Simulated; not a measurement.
# Lu2Rh2, PBE: a self-consistent calculation at fixed positions

Program: an electronic-structure code (development build), plane waves with its own PAW datasets. The cell is a known structure type with other elements put in, then strained and with its atoms displaced. It was generated, and needn't be a real material.

## Input

Lengths are in Å, energies in eV and positions fractional. Keys for the starting density, mixing and convergence are left out.

```yaml
crystal:
  lattice:
    - [4.413969, -0.110668, 0.021964]
    - [-0.110668, 4.477606, 0.144036]
    - [0.019896, 0.130475, 4.005544]
  atoms:
    - { symbol: Lu, position: [0.528963, 0.43317, 0.003467] }
    - { symbol: Rh, position: [0.002963, 0.542256, 0.464716] }
    - { symbol: Rh, position: [0.539905, 0.992252, 0.503689] }
    - { symbol: Lu, position: [0.994813, 0.98532, 0.928671] }
kpoints:
  mp_grid: { grid: [4, 4, 5], shift: [0.0, 0.5, 0.0] }
magnetization:
  spin_polarized: false
scf:
  occupations: { method: fermi_dirac }
  lower_state_search: "off"
hamiltonian:
  pseudopotentials: { kind: paw }
  xc: pbe
basis:
  ecutwfc: 420
```

## Result

- Free energy: -42273.0042 eV per cell, -10568.2511 eV per atom (its zero depends on the PAW datasets)
- Energy extrapolated to zero smearing: -42272.9619 eV per cell
- Valence electrons: 84
- k-points at the start of the run: 40
- Spin: not polarised

Electrons near each atom are the smooth valence density's integral over a sphere (radii in Å: Lu 1.40, Rh 1.40). The spheres may overlap, only waves up to 11 Å⁻¹ are summed, and the values aren't ionic charges.

| Atom | Electrons |
|---|---|
| Lu 1 | 23.02 |
| Rh 2 | 16.21 |
| Rh 3 | 16.27 |
| Lu 4 | 23.08 |

Long-wave Fourier components of the smooth valence density, as the integral over the cell of the density times exp(-iG·r), in electrons:

| h k l | d, Å | Re | Im |
|---|---|---|---|
| 0 1 0 | 4.466 | 2.18 | -2.25 |
| 1 0 0 | 4.410 | 0.77 | 7.55 |
| 0 0 1 | 3.999 | 11.8 | 5.59 |
| 1 -1 0 | 3.220 | 10.7 | -10.7 |
| 0 1 1 | 3.081 | -1.12 | 1.52 |
| 1 1 0 | 3.062 | 13.0 | 11.6 |
| 1 0 1 | 2.981 | -1.76 | 6.32 |
| 1 0 -1 | 2.944 | -1.18 | -3.99 |
| 0 1 -1 | 2.887 | -0.63 | -18.6 |
| 1 -1 -1 | 2.556 | 44.4 | -18.3 |
| 1 1 1 | 2.496 | 45.2 | 8.94 |
| 1 -1 1 | 2.463 | 42.3 | -1.92 |
| 1 1 -1 | 2.371 | 43.6 | -6.45 |
| 0 2 0 | 2.233 | 37.5 | 9.69 |

This state isn't known to be the ground state.
